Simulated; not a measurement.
# Ru4Sm4Pb2, PBE: a self-consistent calculation at fixed positions

Program: an electronic-structure code (development build), plane waves with its own PAW datasets. The cell is a known structure type with other elements put in, then strained and with its atoms displaced. It was generated, and needn't be a real material.

## Input

Lengths are in Å, energies in eV and positions fractional. Keys for the starting density, mixing and convergence are left out.

```yaml
crystal:
  lattice:
    - [7.932904, 0.079729, -0.069705]
    - [0.079729, 8.169136, -0.062569]
    - [-0.033549, -0.030115, 3.74766]
  atoms:
    - { symbol: Ru, position: [0.375043, 0.876477, 0.99465] }
    - { symbol: Ru, position: [0.124057, 0.37787, 0.998178] }
    - { symbol: Ru, position: [0.623104, 0.128146, 0.996877] }
    - { symbol: Ru, position: [0.871621, 0.626614, 0.006759] }
    - { symbol: Sm, position: [0.174399, 0.673065, 0.483183] }
    - { symbol: Sm, position: [0.327421, 0.173683, 0.508007] }
    - { symbol: Sm, position: [0.823197, 0.327263, 0.504703] }
    - { symbol: Sm, position: [0.675384, 0.824553, 0.48897] }
    - { symbol: Pb, position: [0.999611, 0.000656, 0.990981] }
    - { symbol: Pb, position: [0.500177, 0.507715, 0.004975] }
kpoints:
  mp_grid: { grid: [3, 3, 5], shift: [0.0, 0.0, 0.0] }
magnetization:
  spin_polarized: false
scf:
  occupations: { method: fermi_dirac }
  lower_state_search: "off"
hamiltonian:
  pseudopotentials: { kind: paw }
  xc: pbe
basis:
  ecutwfc: 420
```

## Result

- Free energy: -80289.4402 eV per cell, -8028.9440 eV per atom (its zero depends on the PAW datasets)
- Energy extrapolated to zero smearing: -80288.0311 eV per cell
- Valence electrons: 156
- k-points at the start of the run: 23
- Spin: not polarised

Electrons near each atom are the smooth valence density's integral over a sphere (radii in Å: Ru 1.40, Sm 1.40, Pb 1.40). The spheres may overlap, only waves up to 11 Å⁻¹ are summed, and the values aren't ionic charges.

| Atom | Electrons |
|---|---|
| Ru 1 | 14.96 |
| Ru 2 | 14.96 |
| Ru 3 | 14.96 |
| Ru 4 | 14.98 |
| Sm 5 | 13.74 |
| Sm 6 | 13.75 |
| Sm 7 | 13.74 |
| Sm 8 | 13.76 |
| Pb 9 | 12.02 |
| Pb 10 | 12.03 |

Long-wave Fourier components of the smooth valence density, as its integral over the cell times exp(-iG·r), in electrons:

| h k l | d, Å | Re | Im |
|---|---|---|---|
| 0 1 0 | 8.167 | -0.45 | 0.64 |
| 1 0 0 | 7.931 | -0.56 | 0.42 |
| 1 1 0 | 5.746 | -15.8 | -0.39 |
| 1 -1 0 | 5.635 | -15.6 | -0.38 |
| 0 2 0 | 4.084 | -6.22 | -1.13 |
| 2 0 0 | 3.965 | -6.53 | 0.04 |
| 0 0 1 | 3.747 | 22.6 | -0.51 |
| 1 2 0 | 3.660 | 2.78 | 0.07 |
| 1 -2 0 | 3.602 | -1.57 | -2.28 |
| 2 1 0 | 3.595 | -1.86 | 0.46 |
| 2 -1 0 | 3.540 | 3.28 | 1.08 |
| 0 1 -1 | 3.426 | -2.51 | -1.30 |
| 1 0 -1 | 3.411 | -0.42 | 0.13 |
| 0 1 1 | 3.386 | 2.55 | 2.00 |

This state isn't known to be the ground state.
